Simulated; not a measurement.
# Sb2FeP6, a composed functional: a self-consistent calculation at fixed positions

Program: an electronic-structure code (development build), plane waves with its own PAW datasets. The cell is a known structure type with other elements put in, at an estimated volume. It was generated, and needn't be a real material.

## Input

Lengths are in Å, energies in eV and positions fractional. Keys for the starting density, mixing and convergence are left out.

```yaml
crystal:
  lattice:
    - [3.73761, 6.473725, 0.0]
    - [-3.73761, 6.473725, 0.0]
    - [0.0, 0.0, 3.812931]
  atoms:
    - { symbol: Sb, position: [0.3333, 0.3334, 0.0] }
    - { symbol: Sb, position: [0.6667, 0.6666, 0.0] }
    - { symbol: Fe, position: [0.0, 0.0, 0.5] }
    - { symbol: P, position: [0.599, 0.401, 0.5] }
    - { symbol: P, position: [0.401, 0.0, 0.5] }
    - { symbol: P, position: [0.0, 0.599, 0.5] }
    - { symbol: P, position: [0.24, 0.76, 0.0] }
    - { symbol: P, position: [0.76, 0.0, 0.0] }
    - { symbol: P, position: [0.0, 0.24, 0.0] }
kpoints:
  mp_grid: { grid: [3, 3, 5], shift: [0.0, 0.0, 0.5] }
magnetization:
  spin_polarized: false
scf:
  occupations: { method: fermi_dirac }
  lower_state_search: "off"
hamiltonian:
  pseudopotentials: { kind: paw }
  xc: { exchange: r2scan, correlation: pbe }
basis:
  ecutwfc: 500
```

## Result

- Free energy: -22029.5382 eV per cell, -2447.7265 eV per atom (its zero depends on the PAW datasets)
- Energy extrapolated to zero smearing: -22029.4280 eV per cell
- Valence electrons: 76
- k-points at the start of the run: 12
- Spin: not polarised

Electrons near each atom are the smooth valence density's integral over a sphere (radii in Å: Sb 1.40, Fe 1.40, P 1.39). The spheres may overlap, only waves up to 11 Å⁻¹ are summed, and the values aren't ionic charges.

| Atom | Electrons |
|---|---|
| Sb 1 | 12.85 |
| Sb 2 | 12.85 |
| Fe 3 | 15.34 |
| P 4 | 4.08 |
| P 5 | 4.08 |
| P 6 | 4.08 |
| P 7 | 4.12 |
| P 8 | 4.12 |
| P 9 | 4.12 |

Long-wave Fourier components of the smooth valence density, as its integral over the cell times exp(-iG·r), in electrons:

| h k l | d, Å | Re | Im |
|---|---|---|---|
| 0 1 0 | 6.474 | 3.68 | 0.00 |
| 1 0 0 | 6.474 | 3.69 | 0.00 |
| 1 1 0 | 6.474 | 3.69 | 0.00 |
| 0 0 1 | 3.813 | 7.98 | 0.00 |
| 1 -1 0 | 3.738 | 27.8 | -0.64 |
| 1 2 0 | 3.738 | 27.8 | -0.64 |
| 2 1 0 | 3.738 | 27.8 | 0.64 |
| 0 1 1 | 3.285 | -17.9 | 0.00 |
| 0 1 -1 | 3.285 | -17.9 | 0.00 |
| 1 0 1 | 3.285 | -17.8 | 0.00 |
| 1 0 -1 | 3.285 | -17.8 | 0.00 |
| 1 1 1 | 3.285 | -17.8 | 0.00 |
| 1 1 -1 | 3.285 | -17.8 | 0.00 |
| 0 2 0 | 3.237 | 3.92 | 0.00 |

This state isn't known to be the ground state.
